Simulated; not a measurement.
# TlS2Rh2, PBE: a self-consistent calculation at fixed positions

Program: an electronic-structure code (development build), plane waves with its own PAW datasets. The cell is a known structure type with other elements put in, then strained and with its atoms displaced. It was generated, and needn't be a real material.

## Input

Lengths are in Å, energies in eV and positions fractional. Keys for the starting density, mixing and convergence are left out.

```yaml
crystal:
  lattice:
    - [-0.004145, 3.787019, 0.005679]
    - [3.744343, -0.004145, -0.009773]
    - [1.88724, 1.881477, -6.554234]
  atoms:
    - { symbol: Tl, position: [0.032921, 0.991876, 0.954462] }
    - { symbol: S, position: [0.441313, 0.382367, 0.254616] }
    - { symbol: S, position: [0.633473, 0.684567, 0.659826] }
    - { symbol: Rh, position: [0.673312, 0.252809, 0.497392], spin: 1, spin_axis: [-0.93235, -0.35799, -0.05061] }
    - { symbol: Rh, position: [0.244946, 0.812008, 0.487333], spin: 1, spin_axis: [0.58427, 0.75728, -0.29181] }
kpoints:
  mp_grid: { grid: [5, 5, 3], shift: [0.5, 0.5, 0.0] }
magnetization:
  noncollinear: true
  spin_orbit: false
scf:
  occupations: { method: fermi_dirac, width: 0.0121 }
hamiltonian:
  pseudopotentials: { kind: paw }
  xc: pbe
basis:
  ecutwfc: 420
```

## Result

- Free energy: -26053.3582 eV per cell, -5210.6716 eV per atom (its zero depends on the PAW datasets)
- Energy extrapolated to zero smearing: -26053.3570 eV per cell
- Valence electrons: 59
- k-points at the start of the run: 38
- Spin: spinor wavefunctions, with every site's spin moment under 0.01 μB

Electrons near each atom are the smooth valence density's integral over a sphere (radii in Å: Tl 1.40, S 1.32, Rh 1.40). The spheres may overlap, only waves up to 11 Å⁻¹ are summed, and the values aren't ionic charges.

| Atom | Electrons |
|---|---|
| Tl 1 | 11.17 |
| S 2 | 5.70 |
| S 3 | 6.17 |
| Rh 4 | 17.17 |
| Rh 5 | 16.90 |

Long-wave Fourier components of the smooth valence density, as its integral over the cell times exp(-iG·r), in electrons:

| h k l | d, Å | Re | Im |
|---|---|---|---|
| 0 0 1 | 6.552 | -22.6 | 0.85 |
| 1 0 0 | 3.641 | -2.69 | -1.84 |
| 1 0 1 | 3.635 | 10.7 | 2.04 |
| 0 1 1 | 3.605 | -0.10 | 3.10 |
| 0 1 0 | 3.595 | 8.74 | 0.26 |
| 0 0 2 | 3.276 | 24.8 | 3.68 |
| 1 0 -1 | 2.866 | 14.1 | -3.74 |
| 1 0 2 | 2.857 | 7.45 | 2.61 |
| 0 1 2 | 2.850 | 12.0 | 4.94 |
| 0 1 -1 | 2.836 | 5.93 | -2.47 |
| 1 -1 0 | 2.666 | -7.51 | -10.2 |
| 1 1 1 | 2.660 | -7.88 | -1.71 |
| 1 -1 -1 | 2.474 | 21.0 | 4.18 |
| 1 1 2 | 2.466 | 19.5 | 4.50 |

This state isn't known to be the ground state.
